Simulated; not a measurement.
# BC2H4F3, a composed functional: a self-consistent calculation at fixed positions

Program: an electronic-structure code (development build), plane waves with its own PAW datasets. The system is an isolated atom, molecule or cluster in a periodic box.

## Input

Lengths are in Å, energies in eV and positions fractional. Keys for the starting density, mixing and convergence are left out.

```yaml
crystal:
  lattice:
    - [14.469488, 0.0, 0.0]
    - [0.0, 14.975066, 0.0]
    - [0.0, 0.0, 13.561722]
  atoms:
    - { symbol: B, position: [0.553605816, 0.451663896, 0.549643146] }
    - { symbol: C, position: [0.487285342, 0.501292878, 0.47637979] }
    - { symbol: C, position: [0.428421971, 0.571884158, 0.533719703] }
    - { symbol: H, position: [0.611565261, 0.488631868, 0.585565015] }
    - { symbol: H, position: [0.546982323, 0.375320668, 0.563694077] }
    - { symbol: F, position: [0.534981025, 0.542567481, 0.414434985] }
    - { symbol: F, position: [0.439962312, 0.447473414, 0.428465948] }
    - { symbol: H, position: [0.47172016, 0.61200437, 0.578535132] }
    - { symbol: F, position: [0.38955576, 0.624679332, 0.466345358] }
    - { symbol: H, position: [0.388434739, 0.531620844, 0.576011124] }
kpoints:
  mp_grid: { grid: [1, 1, 1], shift: [0, 0, 0] }
magnetization:
  spin_polarized: false
scf:
  occupations: { method: fixed }
hamiltonian:
  pseudopotentials: { kind: paw }
  xc:
    exchange: pbe
    correlation: pbe
    exx: { coeff: 0.383, omega: 0.246 }
basis:
  ecutwfc: 420
```

## Result

- Free energy: -3142.4053 eV per cell, -314.2405 eV per atom (its zero depends on the PAW datasets)
- Valence electrons: 36
- k-points at the start of the run: 1
- Spin: not polarised

Electrons near each atom are the smooth valence density's integral over a sphere (radii in Å: B 1.15, C 1.06, H 0.66, F 0.96). The spheres may overlap, only waves up to 11 Å⁻¹ are summed, and the values aren't ionic charges.

| Atom | Electrons |
|---|---|
| B 1 | 3.46 |
| C 2 | 6.28 |
| C 3 | 5.15 |
| H 4 | 0.87 |
| H 5 | 0.82 |
| F 6 | 7.04 |
| F 7 | 7.05 |
| H 8 | 0.93 |
| F 9 | 6.91 |
| H 10 | 1.00 |

Long-wave Fourier components of the smooth valence density, as its integral over the cell times exp(-iG·r), in electrons:

| h k l | d, Å | Re | Im |
|---|---|---|---|
| 0 1 0 | 14.975 | -31.7 | 5.45 |
| 1 0 0 | 14.470 | -32.0 | -6.44 |
| 0 0 1 | 13.562 | -32.7 | -5.27 |
| 1 1 0 | 10.406 | 31.7 | 0.66 |
| 1 -1 0 | 10.406 | 25.0 | 9.10 |
| 0 1 1 | 10.052 | 29.6 | -0.34 |
| 0 1 -1 | 10.052 | 27.8 | -10.1 |
| 1 0 1 | 9.895 | 27.7 | 11.2 |
| 1 0 -1 | 9.895 | 30.4 | 1.28 |
| 1 1 1 | 8.255 | -28.6 | -5.02 |
| 1 1 -1 | 8.255 | -29.3 | 3.56 |
| 1 -1 1 | 8.255 | -20.6 | -13.7 |
| 1 -1 -1 | 8.255 | -24.1 | -3.76 |
| 0 2 0 | 7.487 | 20.9 | -7.69 |

This state isn't known to be the ground state.
